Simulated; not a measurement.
# KTeAg5Se2, PBE: a self-consistent calculation at fixed positions

Program: an electronic-structure code (development build), plane waves with its own PAW datasets. The cell is a known structure type with other elements put in, then strained and with its atoms displaced. It was generated, and needn't be a real material.

## Input

Lengths are in Å, energies in eV and positions fractional. Keys for the starting density, mixing and convergence are left out.

```yaml
crystal:
  lattice:
    - [4.221778, 0.073234, 0.038815]
    - [0.073234, 4.315756, -0.004989]
    - [0.101715, -0.013074, 11.197336]
  atoms:
    - { symbol: K, position: [0.507923, 0.485515, 0.502228] }
    - { symbol: Te, position: [0.492792, 0.506107, 0.998697] }
    - { symbol: Ag, position: [0.990371, 0.979887, 0.995987] }
    - { symbol: Ag, position: [0.994442, 0.521453, 0.195081] }
    - { symbol: Ag, position: [0.495473, 0.99195, 0.189964] }
    - { symbol: Ag, position: [0.978152, 0.509637, 0.803568] }
    - { symbol: Ag, position: [0.480243, 0.008428, 0.806642] }
    - { symbol: Se, position: [0.993083, 0.999625, 0.315333] }
    - { symbol: Se, position: [0.001243, 0.991778, 0.687432] }
kpoints:
  mp_grid: { grid: [4, 4, 2], shift: [0.0, 0.5, 0.5] }
magnetization:
  spin_polarized: false
scf:
  occupations: { method: fermi_dirac }
  lower_state_search: "off"
hamiltonian:
  pseudopotentials: { kind: paw }
  xc: pbe
basis:
  ecutwfc: 420
```

## Result

- Free energy: -57410.5845 eV per cell, -6378.9538 eV per atom (its zero depends on the PAW datasets)
- Energy extrapolated to zero smearing: -57410.5718 eV per cell
- Valence electrons: 152
- k-points at the start of the run: 16
- Spin: not polarised

Electrons near each atom are the smooth valence density's integral over a sphere (radii in Å: K 1.40, Te 1.40, Ag 1.40, Se 1.40). The spheres may overlap, only waves up to 11 Å⁻¹ are summed, and the values aren't ionic charges.

| Atom | Electrons |
|---|---|
| K 1 | 7.81 |
| Te 2 | 14.12 |
| Ag 3 | 18.02 |
| Ag 4 | 18.16 |
| Ag 5 | 18.17 |
| Ag 6 | 18.18 |
| Ag 7 | 18.20 |
| Se 8 | 15.20 |
| Se 9 | 15.25 |

Long-wave Fourier components of the smooth valence density, as its integral over the cell times exp(-iG·r), in electrons:

| h k l | d, Å | Re | Im |
|---|---|---|---|
| 0 0 1 | 11.196 | 38.5 | 1.00 |
| 0 0 2 | 5.598 | -33.1 | 0.46 |
| 0 1 0 | 4.314 | 23.2 | 5.49 |
| 1 0 0 | 4.219 | 22.9 | 1.46 |
| 0 1 -1 | 4.029 | -1.70 | 3.39 |
| 0 1 1 | 4.022 | 2.02 | 3.84 |
| 1 0 1 | 3.972 | -0.71 | 0.13 |
| 1 0 -1 | 3.925 | -1.67 | -0.26 |
| 0 0 3 | 3.732 | -7.67 | -0.12 |
| 0 1 -2 | 3.422 | -19.7 | -1.50 |
| 0 1 2 | 3.412 | -15.8 | -0.21 |
| 1 0 2 | 3.400 | -19.9 | 1.28 |
| 1 0 -2 | 3.340 | -18.7 | -1.10 |
| 1 1 0 | 3.070 | -1.75 | 2.04 |

This state isn't known to be the ground state.
